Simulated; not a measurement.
# Ru2USi2, PBE: a self-consistent calculation at fixed positions

Program: an electronic-structure code (development build), plane waves with its own PAW datasets. The cell matches entry 1538774 of the Crystallography Open Database, at 1.033 times its volume per atom.

## Input

Lengths are in Å, energies in eV and positions fractional. Keys for the starting density, mixing and convergence are left out.

```yaml
crystal:
  lattice:
    - [-2.08446137, 2.08446137, 4.84318837]
    - [2.08446137, -2.08446137, 4.84318837]
    - [2.08446137, 2.08446137, -4.84318837]
  atoms:
    - { symbol: Ru, position: [0.75, 0.25, 0.5] }
    - { symbol: Ru, position: [0.25, 0.75, 0.5] }
    - { symbol: U, position: [0.0, 0.0, 0.0] }
    - { symbol: Si, position: [0.371, 0.371, 0.0] }
    - { symbol: Si, position: [0.629, 0.629, 0.0] }
kpoints:
  mp_grid: { grid: [5, 5, 6], shift: [0.0, 0.0, 0.5] }
magnetization:
  spin_polarized: true
scf:
  occupations: { method: fermi_dirac }
hamiltonian:
  pseudopotentials: { kind: paw }
  xc: pbe
basis:
  ecutwfc: 420
```

## Result

- Free energy: -27122.9029 eV per cell, -5424.5806 eV per atom (its zero depends on the PAW datasets)
- Energy extrapolated to zero smearing: -27122.8096 eV per cell
- Valence electrons: 54
- k-points at the start of the run: 45
- Spin: collinear
- Total spin moment of the cell: about 1.9 μB

Electrons near each atom are the smooth valence density's integral over a sphere (radii in Å: Ru 1.40, U 1.40, Si 1.40). The spheres may overlap, only waves up to 11 Å⁻¹ are summed, and the values aren't ionic charges. The spin moments are the program's own, from other spheres that don't overlap.

| Atom | Electrons | Spin moment, μB |
|---|---|---|
| Ru 1 | 15.46 | -0.10 |
| Ru 2 | 15.46 | -0.10 |
| U 3 | 10.79 | 1.89 |
| Si 4 | 3.96 | -0.01 |
| Si 5 | 3.96 | -0.01 |

Long-wave Fourier components of the smooth valence density, as the integral over the cell of the density times exp(-iG·r), in electrons:

| h k l | d, Å | Re | Im |
|---|---|---|---|
| 1 1 -1 | 4.843 | -16.9 | 0.00 |
| 0 1 0 | 3.829 | 5.07 | 0.00 |
| 0 1 -1 | 3.829 | 5.07 | 0.00 |
| 1 0 0 | 3.829 | 5.07 | 0.00 |
| 1 0 -1 | 3.829 | 5.07 | 0.00 |
| 0 0 1 | 2.948 | -11.8 | 0.00 |
| 1 -1 0 | 2.948 | -11.8 | 0.00 |
| 1 2 -2 | 2.553 | 4.92 | 0.00 |
| 1 2 -1 | 2.553 | 4.92 | 0.00 |
| 2 1 -2 | 2.553 | 4.92 | 0.00 |
| 2 1 -1 | 2.553 | 4.92 | 0.00 |
| 0 2 -1 | 2.518 | 19.8 | 0.00 |
| 1 1 0 | 2.518 | 19.8 | 0.00 |
| 1 1 -2 | 2.518 | 19.8 | 0.00 |

This state isn't known to be the ground state. An open f shell has many self-consistent states, and a run often ends in a higher one.
